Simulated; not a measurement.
# Be2O2, HSE06: a self-consistent calculation at fixed positions

Program: an electronic-structure code (development build), plane waves with its own PAW datasets. The cell is a known structure type with other elements put in, at an estimated volume, with no exact symmetry. It was generated, and needn't be a real material.

## Input

Lengths are in Å, energies in eV and positions fractional. Keys for the starting density, mixing and convergence are left out.

```yaml
crystal:
  lattice:
    - [2.78786228, -0.00234829, -0.00196026]
    - [-1.39596548, 2.41233502, 0.00299835]
    - [-0.00318178, 0.00378346, 4.52158691]
  atoms:
    - { symbol: Be, position: [0.353305, 0.677897, 0.012948] }
    - { symbol: Be, position: [0.683492, 0.357271, 0.499139] }
    - { symbol: O, position: [0.330759, 0.660086, 0.374428] }
    - { symbol: O, position: [0.656601, 0.328004, 0.879054] }
kpoints:
  mp_grid: { grid: [5, 5, 3], shift: [0, 0, 0] }
magnetization:
  spin_polarized: false
scf:
  occupations: { method: fermi_dirac }
hamiltonian:
  pseudopotentials: { kind: paw }
  xc: hse06
basis:
  ecutwfc: 420
```

## Result

The hybrid ran on the mesh above. Its free energy and density were then corrected to a 7×7×4 mesh, by adding the change that a PBE run showed between the two meshes.

- Free energy: -1326.2636 eV per cell, -331.5659 eV per atom (its zero depends on the PAW datasets)
- Valence electrons: 16
- k-points at the start of the run: 38
- Spin: not polarised

Electrons near each atom are the smooth valence density's integral over a sphere (radii in Å: Be 1.31, O 0.95). The spheres may overlap, only waves up to 11 Å⁻¹ are summed, and the values aren't ionic charges.

| Atom | Electrons |
|---|---|
| Be 1 | 3.84 |
| Be 2 | 3.68 |
| O 3 | 5.91 |
| O 4 | 5.88 |

Long-wave Fourier components of the smooth valence density, as the integral over the cell of the density times exp(-iG·r), in electrons:

| h k l | d, Å | Re | Im |
|---|---|---|---|
| 0 0 1 | 4.522 | 0.13 | -0.19 |
| 1 -1 0 | 2.415 | -3.91 | 0.01 |
| 1 0 0 | 2.412 | -4.28 | -0.15 |
| 0 1 0 | 2.411 | -4.16 | -0.11 |
| 0 0 2 | 2.261 | 0.52 | 7.19 |
| 1 -1 -1 | 2.132 | -4.16 | -4.03 |
| 0 1 1 | 2.129 | 4.21 | -3.70 |
| 1 -1 1 | 2.129 | 4.11 | -3.91 |
| 1 0 -1 | 2.128 | 3.78 | 3.96 |
| 1 0 1 | 2.128 | -4.24 | 3.74 |
| 0 1 -1 | 2.126 | -3.89 | -4.10 |
| 1 -1 -2 | 1.652 | -0.04 | 1.96 |
| 0 1 2 | 1.651 | 0.02 | -2.33 |
| 1 0 -2 | 1.650 | -0.16 | 2.39 |

This state isn't known to be the ground state.
